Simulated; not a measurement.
# O4Cu2Ag2, r2SCAN +U: a self-consistent calculation at fixed positions

Program: an electronic-structure code (development build), plane waves with its own PAW datasets. The cell matches entry 1509290 of the Crystallography Open Database, at 0.971 times its volume per atom.

## Input

Lengths are in Å, energies in eV and positions fractional. Keys for the starting density, mixing and convergence are left out.

```yaml
crystal:
  lattice:
    - [5.80746632, 0.0, 0.0]
    - [0.0, 2.77834052, 0.0]
    - [-1.8698404, 0.0, 5.71874595]
  atoms:
    - { symbol: O, position: [0.2969, 0.504, 0.3561] }
    - { symbol: O, position: [0.7031, 0.004, 0.1439] }
    - { symbol: O, position: [0.7031, 0.496, 0.6439] }
    - { symbol: O, position: [0.2969, 0.996, 0.8561] }
    - { symbol: Cu, position: [0.5, 0.0, 0.5], spin: 1.0 }
    - { symbol: Cu, position: [0.5, 0.5, 0.0], spin: 1.0 }
    - { symbol: Ag, position: [0.0, 0.0, 0.0] }
    - { symbol: Ag, position: [0.0, 0.5, 0.5] }
kpoints:
  mp_grid: { grid: [3, 6, 3], shift: [0.0, 0.5, 0.0] }
magnetization:
  spin_polarized: true
scf:
  occupations: { method: fermi_dirac }
hamiltonian:
  pseudopotentials: { kind: paw }
  xc: r2scan
  hubbard:
    projectors: all-electron-ortho-atomic
    sites: [{ species: Cu, l: d, u_eff: 5.61 }]
basis:
  ecutwfc: 500
```

## Result

- Free energy: -30735.2531 eV per cell, -3841.9066 eV per atom (its zero depends on the PAW datasets)
- Energy extrapolated to zero smearing: -30735.2082 eV per cell
- Valence electrons: 100
- k-points at the start of the run: 15
- Spin: collinear
- Total spin moment of the cell: about 0.1 μB

Electrons near each atom are the smooth valence density's integral over a sphere (radii in Å: O 0.95, Cu 1.40, Ag 1.40). The spheres may overlap, only waves up to 11 Å⁻¹ are summed, and the values aren't ionic charges. The spin moments are the program's own, from other spheres that don't overlap.

| Atom | Electrons | Spin moment, μB |
|---|---|---|
| O 1 | 5.66 | -0.10 |
| O 2 | 5.66 | -0.10 |
| O 3 | 5.66 | -0.10 |
| O 4 | 5.66 | -0.10 |
| Cu 5 | 19.68 | 0.37 |
| Cu 6 | 19.68 | 0.37 |
| Ag 7 | 18.05 | -0.12 |
| Ag 8 | 18.05 | -0.12 |

Long-wave Fourier components of the smooth valence density, as its integral over the cell times exp(-iG·r), in electrons:

| h k l | d, Å | Re | Im |
|---|---|---|---|
| 1 0 0 | 5.520 | -7.78 | 0.00 |
| 1 0 -2 | 2.939 | -18.7 | 0.00 |
| 0 0 2 | 2.859 | 48.5 | 0.00 |
| 2 0 0 | 2.760 | 37.5 | 0.00 |
| 0 1 1 | 2.499 | 4.82 | 0.00 |
| 0 1 -1 | 2.499 | 4.82 | 0.00 |
| 1 1 0 | 2.482 | 0.37 | 0.00 |
| 1 -1 0 | 2.482 | -0.37 | 0.00 |
| 1 1 -1 | 2.402 | 32.8 | 0.00 |
| 1 -1 -1 | 2.402 | 32.8 | 0.00 |
| 2 0 -2 | 2.392 | 57.5 | 0.00 |
| 1 0 2 | 2.267 | 8.70 | 0.00 |
| 1 1 1 | 2.169 | 50.5 | 0.00 |
| 1 -1 1 | 2.169 | 50.5 | 0.00 |

This state isn't known to be the ground state.
